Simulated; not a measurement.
# O8Hg2S2, RPBE with spin-orbit coupling: a self-consistent calculation at fixed positions

Program: an electronic-structure code (development build), plane waves with its own PAW datasets. The cell matches entry 8104226 of the Crystallography Open Database, at 0.992 times its volume per atom.

## Input

Lengths are in Å, energies in eV and positions fractional. Keys for the starting density, mixing and convergence are left out.

```yaml
crystal:
  lattice:
    - [4.772911, 0.0, 0.0]
    - [0.0, 4.80882, 0.0]
    - [0.0, 0.0, 6.564374]
  atoms:
    - { symbol: O, position: [0.7, 0.062, 0.0] }
    - { symbol: O, position: [0.3, 0.562, 0.5] }
    - { symbol: O, position: [0.363, 0.682, 0.0] }
    - { symbol: O, position: [0.637, 0.182, 0.5] }
    - { symbol: O, position: [0.812, 0.655, 0.19] }
    - { symbol: O, position: [0.812, 0.655, 0.81] }
    - { symbol: O, position: [0.188, 0.155, 0.69] }
    - { symbol: O, position: [0.188, 0.155, 0.31] }
    - { symbol: Hg, position: [0.172, 0.25, 0.0] }
    - { symbol: Hg, position: [0.828, 0.75, 0.5] }
    - { symbol: S, position: [0.674, 0.75, 0.0] }
    - { symbol: S, position: [0.326, 0.25, 0.5] }
kpoints:
  mp_grid: { grid: [4, 4, 3], shift: [0.5, 0.5, 0.5] }
magnetization:
  noncollinear: true
  spin_orbit: true
scf:
  occupations: { method: fermi_dirac }
hamiltonian:
  pseudopotentials: { kind: paw_fr }
  xc: rpbe
basis:
  ecutwfc: 420
```

## Result

- Free energy: -34092.3581 eV per cell, -2841.0298 eV per atom (its zero depends on the PAW datasets)
- Energy extrapolated to zero smearing: -34092.3581 eV per cell
- Valence electrons: 100
- k-points at the start of the run: 8
- Spin: spinor wavefunctions, with every site's spin moment under 0.01 μB

Electrons near each atom are the smooth valence density's integral over a sphere (radii in Å: O 0.95, Hg 1.40, S 1.32). The spheres may overlap, only waves up to 11 Å⁻¹ are summed, and the values aren't ionic charges.

| Atom | Electrons |
|---|---|
| O 1 | 5.90 |
| O 2 | 5.90 |
| O 3 | 5.88 |
| O 4 | 5.88 |
| O 5 | 5.97 |
| O 6 | 5.97 |
| O 7 | 5.97 |
| O 8 | 5.97 |
| Hg 9 | 18.52 |
| Hg 10 | 18.52 |
| S 11 | 9.80 |
| S 12 | 9.80 |

Long-wave Fourier components of the smooth valence density, as its integral over the cell times exp(-iG·r), in electrons:

| h k l | d, Å | Re | Im |
|---|---|---|---|
| 1 0 0 | 4.773 | 9.39 | 0.00 |
| 0 1 1 | 3.879 | 1.06 | -11.5 |
| 0 1 -1 | 3.879 | 1.06 | -11.5 |
| 1 0 1 | 3.860 | 0.00 | -11.4 |
| 1 0 -1 | 3.860 | 0.00 | -11.4 |
| 1 1 0 | 3.388 | -33.2 | 1.57 |
| 1 -1 0 | 3.388 | 33.2 | 1.57 |
| 0 0 2 | 3.282 | 36.8 | 0.00 |
| 1 1 1 | 3.010 | -1.59 | -16.0 |
| 1 1 -1 | 3.010 | -1.59 | -16.0 |
| 1 -1 1 | 3.010 | -1.59 | 16.0 |
| 1 -1 -1 | 3.010 | -1.59 | 16.0 |
| 1 0 2 | 2.704 | -3.55 | 0.00 |
| 1 0 -2 | 2.704 | -3.55 | 0.00 |

This state isn't known to be the ground state.
